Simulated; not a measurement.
# MnInNi2, PBE: a self-consistent calculation at fixed positions

Program: an electronic-structure code (development build), plane waves with its own PAW datasets. The cell is strained, with displaced atoms. It was generated, and needn't be a real material.

## Input

Lengths are in Å, energies in eV and positions fractional. Keys for the starting density, mixing and convergence are left out.

```yaml
crystal:
  lattice:
    - [-0.129, 2.926604, 3.018588]
    - [2.92947, -0.109887, 2.999476]
    - [2.925932, 2.903953, -0.106349]
  atoms:
    - { symbol: Mn, position: [0.492788, 0.509863, 0.498815] }
    - { symbol: In, position: [0.99451, 0.006412, 0.007355] }
    - { symbol: Ni, position: [0.234118, 0.247438, 0.251353] }
    - { symbol: Ni, position: [0.745022, 0.750809, 0.725095] }
kpoints:
  mp_grid: { grid: [5, 5, 5], shift: [0.5, 0.0, 0.0] }
magnetization:
  spin_polarized: false
scf:
  occupations: { method: fermi_dirac }
  lower_state_search: "off"
hamiltonian:
  pseudopotentials: { kind: paw }
  xc: pbe
basis:
  ecutwfc: 420
```

## Result

- Free energy: -21175.0032 eV per cell, -5293.7508 eV per atom (its zero depends on the PAW datasets)
- Energy extrapolated to zero smearing: -21174.8461 eV per cell
- Valence electrons: 64
- k-points at the start of the run: 63
- Spin: not polarised

Electrons near each atom are the smooth valence density's integral over a sphere (radii in Å: Mn 1.40, In 1.40, Ni 1.38). The spheres may overlap, only waves up to 11 Å⁻¹ are summed, and the values aren't ionic charges.

| Atom | Electrons |
|---|---|
| Mn 1 | 14.51 |
| In 2 | 11.85 |
| Ni 3 | 17.77 |
| Ni 4 | 17.77 |

Long-wave Fourier components of the smooth valence density, as its integral over the cell times exp(-iG·r), in electrons:

| h k l | d, Å | Re | Im |
|---|---|---|---|
| 1 0 0 | 3.538 | -1.76 | -0.16 |
| 0 1 0 | 3.509 | -2.45 | 0.36 |
| 0 0 1 | 3.499 | -5.19 | -0.66 |
| 1 1 1 | 3.340 | -1.75 | -0.17 |
| 1 1 0 | 3.059 | -9.20 | -2.19 |
| 0 1 1 | 2.988 | -9.19 | -3.40 |
| 1 0 1 | 2.967 | -9.03 | -3.33 |
| 1 0 -1 | 2.184 | 35.7 | 0.55 |
| 0 1 -1 | 2.163 | 35.4 | -2.05 |
| 1 -1 0 | 2.155 | 35.4 | 2.58 |
| 2 1 1 | 2.098 | 34.1 | 4.74 |
| 1 2 1 | 2.094 | 34.2 | 2.24 |
| 1 1 2 | 2.059 | 33.3 | 4.13 |
| 1 1 -1 | 1.865 | -0.17 | 0.33 |

This state isn't known to be the ground state.
